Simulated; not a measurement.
# Lu2Sr2Ag2S6, a composed functional: a self-consistent calculation at fixed positions

Program: an electronic-structure code (development build), plane waves with its own PAW datasets. The cell is a known structure type with other elements put in, then strained and with its atoms displaced. It was generated, and needn't be a real material.

## Input

Lengths are in Å, energies in eV and positions fractional. Keys for the starting density, mixing and convergence are left out.

```yaml
crystal:
  lattice:
    - [4.148335, -0.05625, 0.020409]
    - [2.167297, -6.757873, -0.126559]
    - [-0.052291, -0.211647, -10.449267]
  atoms:
    - { symbol: Lu, position: [0.961204, 0.980535, 0.990902] }
    - { symbol: Lu, position: [0.974, 0.979817, 0.498853] }
    - { symbol: Sr, position: [0.763559, 0.501886, 0.755283] }
    - { symbol: Sr, position: [0.27556, 0.488461, 0.247418] }
    - { symbol: Ag, position: [0.469202, 0.077023, 0.759365] }
    - { symbol: Ag, position: [0.493168, 0.941863, 0.244067] }
    - { symbol: S, position: [0.384346, 0.270157, 0.945515] }
    - { symbol: S, position: [0.624407, 0.74144, 0.440429] }
    - { symbol: S, position: [0.666167, 0.725648, 0.0474] }
    - { symbol: S, position: [0.392266, 0.255916, 0.543788] }
    - { symbol: S, position: [0.018871, 0.875868, 0.744412] }
    - { symbol: S, position: [0.919885, 0.145019, 0.257171] }
kpoints:
  mp_grid: { grid: [5, 3, 2], shift: [0.5, 0.0, 0.5] }
magnetization:
  spin_polarized: false
scf:
  occupations: { method: methfessel_paxton, width: 0.0287 }
  lower_state_search: "off"
hamiltonian:
  pseudopotentials: { kind: paw }
  xc: { exchange: { rpw86: 0.68, slater: 0.32 }, correlation: pbe }
basis:
  ecutwfc: 420
```

## Result

- Free energy: -56920.5185 eV per cell, -4743.3765 eV per atom (its zero depends on the PAW datasets)
- Energy extrapolated to zero smearing: -56920.5185 eV per cell
- Valence electrons: 144
- k-points at the start of the run: 15
- Spin: not polarised

Electrons near each atom are the smooth valence density's integral over a sphere (radii in Å: Lu 1.40, Sr 1.40, Ag 1.40, S 1.32). The spheres may overlap, only waves up to 11 Å⁻¹ are summed, and the values aren't ionic charges.

| Atom | Electrons |
|---|---|
| Lu 1 | 22.83 |
| Lu 2 | 22.86 |
| Sr 3 | 7.91 |
| Sr 4 | 7.93 |
| Ag 5 | 18.34 |
| Ag 6 | 18.25 |
| S 7 | 5.36 |
| S 8 | 5.39 |
| S 9 | 5.35 |
| S 10 | 5.31 |
| S 11 | 5.52 |
| S 12 | 5.43 |

Long-wave Fourier components of the smooth valence density, as its integral over the cell times exp(-iG·r), in electrons:

| h k l | d, Å | Re | Im |
|---|---|---|---|
| 0 0 1 | 10.442 | 1.70 | 0.86 |
| 0 1 0 | 6.724 | 65.2 | 2.71 |
| 0 1 1 | 5.761 | 11.8 | 0.72 |
| 0 1 -1 | 5.551 | -11.8 | -0.82 |
| 0 0 2 | 5.221 | 1.51 | 4.90 |
| 0 1 2 | 4.208 | 19.3 | 9.85 |
| 0 1 -2 | 4.045 | 16.6 | 4.09 |
| 1 1 0 | 3.994 | 5.65 | 12.9 |
| 1 0 0 | 3.932 | 5.12 | 7.02 |
| 1 1 1 | 3.733 | -8.34 | 0.90 |
| 1 1 -1 | 3.728 | 3.58 | 2.41 |
| 1 0 -1 | 3.707 | 2.76 | -0.92 |
| 1 0 1 | 3.653 | -5.03 | 4.66 |
| 0 0 3 | 3.481 | -4.26 | 2.63 |

This state isn't known to be the ground state.
